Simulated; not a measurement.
# ZnHf, PBE: a self-consistent calculation at fixed positions

Program: an electronic-structure code (development build), plane waves with its own PAW datasets. The cell is a known structure type with other elements put in, then strained and with its atoms displaced. It was generated, and needn't be a real material.

## Input

Lengths are in Å, energies in eV and positions fractional. Keys for the starting density, mixing and convergence are left out.

```yaml
crystal:
  lattice:
    - [3.401881, -0.00143, -0.042912]
    - [-0.00143, 3.264955, 0.042003]
    - [-0.042912, 0.042003, 3.354615]
  atoms:
    - { symbol: Zn, position: [0.959116, 0.012873, 0.930273] }
    - { symbol: Hf, position: [0.518608, 0.480383, 0.431061] }
kpoints:
  mp_grid: { grid: [5, 6, 5], shift: [0.5, 0.0, 0.0] }
magnetization:
  spin_polarized: false
scf:
  occupations: { method: fermi_dirac }
  lower_state_search: "off"
hamiltonian:
  pseudopotentials: { kind: paw }
  xc: pbe
basis:
  ecutwfc: 420
```

## Result

- Free energy: -19040.6534 eV per cell, -9520.3267 eV per atom (its zero depends on the PAW datasets)
- Energy extrapolated to zero smearing: -19040.6401 eV per cell
- Valence electrons: 38
- k-points at the start of the run: 76
- Spin: not polarised

Electrons near each atom are the smooth valence density's integral over a sphere (radii in Å: Zn 1.40, Hf 1.40). The spheres may overlap, only waves up to 11 Å⁻¹ are summed, and the values aren't ionic charges.

| Atom | Electrons |
|---|---|
| Zn 1 | 11.47 |
| Hf 2 | 23.91 |

Long-wave Fourier components of the smooth valence density, as its integral over the cell times exp(-iG·r), in electrons:

| h k l | d, Å | Re | Im |
|---|---|---|---|
| 1 0 0 | 3.401 | -9.88 | 4.53 |
| 0 0 1 | 3.353 | -8.75 | -3.99 |
| 0 1 0 | 3.264 | -9.31 | -2.99 |
| 1 0 -1 | 2.419 | 19.7 | -8.99 |
| 0 1 1 | 2.369 | 19.0 | 10.1 |
| 1 0 1 | 2.358 | 19.2 | 9.08 |
| 1 -1 0 | 2.356 | 20.7 | -1.00 |
| 1 1 0 | 2.355 | 21.4 | 1.36 |
| 0 1 -1 | 2.310 | 19.5 | -7.81 |
| 1 -1 -1 | 1.961 | -3.13 | 6.78 |
| 1 1 1 | 1.928 | -5.54 | -1.44 |
| 1 1 -1 | 1.926 | -4.69 | 3.22 |
| 1 -1 1 | 1.896 | -6.90 | 2.00 |
| 2 0 0 | 1.700 | 14.4 | 0.40 |

This state isn't known to be the ground state.
